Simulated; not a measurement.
# Li4SBr3, PBE: a self-consistent calculation at fixed positions

Program: an electronic-structure code (development build), plane waves with its own PAW datasets. The cell is a crystal's, with a point defect. It was generated, and needn't be a real material.

## Input

Lengths are in Å, energies in eV and positions fractional. Keys for the starting density, mixing and convergence are left out.

```yaml
crystal:
  lattice:
    - [-2.767237, 2.735111, 5.467431]
    - [2.885538, -2.476748, 5.3974]
    - [2.848772, 2.628314, 0.094166]
  atoms:
    - { symbol: Li, position: [0.990861, 0.957356, 0.036649] }
    - { symbol: Li, position: [0.984451, 0.561869, 0.553902] }
    - { symbol: Li, position: [0.492822, 0.971086, 0.52135] }
    - { symbol: Li, position: [0.50791, 0.480543, 0.003566] }
    - { symbol: S, position: [0.202685, 0.282822, 0.021403] }
    - { symbol: Br, position: [0.265859, 0.707694, 0.53383] }
    - { symbol: Br, position: [0.75433, 0.243508, 0.447532] }
    - { symbol: Br, position: [0.769551, 0.772846, 0.011765] }
kpoints:
  mp_grid: { grid: [3, 3, 5], shift: [0.0, 0.5, 0.5] }
magnetization:
  spin_polarized: false
scf:
  occupations: { method: fermi_dirac }
  lower_state_search: "off"
hamiltonian:
  pseudopotentials: { kind: paw }
  xc: pbe
basis:
  ecutwfc: 420
```

## Result

- Free energy: -10079.4415 eV per cell, -1259.9302 eV per atom (its zero depends on the PAW datasets)
- Energy extrapolated to zero smearing: -10079.3698 eV per cell
- Valence electrons: 39
- k-points at the start of the run: 23
- Spin: not polarised

Electrons near each atom are the smooth valence density's integral over a sphere (radii in Å: Li 1.40, S 1.32, Br 1.40). The spheres may overlap, only waves up to 11 Å⁻¹ are summed, and the values aren't ionic charges.

| Atom | Electrons |
|---|---|
| Li 1 | 2.81 |
| Li 2 | 2.83 |
| Li 3 | 2.48 |
| Li 4 | 2.68 |
| S 5 | 5.05 |
| Br 6 | 6.16 |
| Br 7 | 6.11 |
| Br 8 | 6.21 |

Long-wave Fourier components of the smooth valence density, as its integral over the cell times exp(-iG·r), in electrons:

| h k l | d, Å | Re | Im |
|---|---|---|---|
| 1 0 0 | 6.323 | 1.81 | 1.30 |
| 0 1 0 | 6.198 | -1.43 | 2.19 |
| 1 1 0 | 5.427 | 0.81 | 3.08 |
| 0 0 1 | 3.860 | -0.03 | -0.85 |
| 1 -1 0 | 3.831 | -0.48 | 2.11 |
| 0 1 1 | 3.425 | -1.89 | -1.31 |
| 1 0 -1 | 3.352 | -0.07 | 0.92 |
| 2 1 0 | 3.299 | -2.43 | 1.23 |
| 1 2 0 | 3.245 | -2.74 | -1.68 |
| 1 0 1 | 3.240 | 3.17 | 0.47 |
| 1 1 1 | 3.222 | -5.26 | -0.41 |
| 2 0 0 | 3.162 | -4.31 | 0.58 |
| 0 1 -1 | 3.146 | 2.30 | 0.49 |
| 0 2 0 | 3.099 | -4.69 | 0.93 |

This state isn't known to be the ground state.
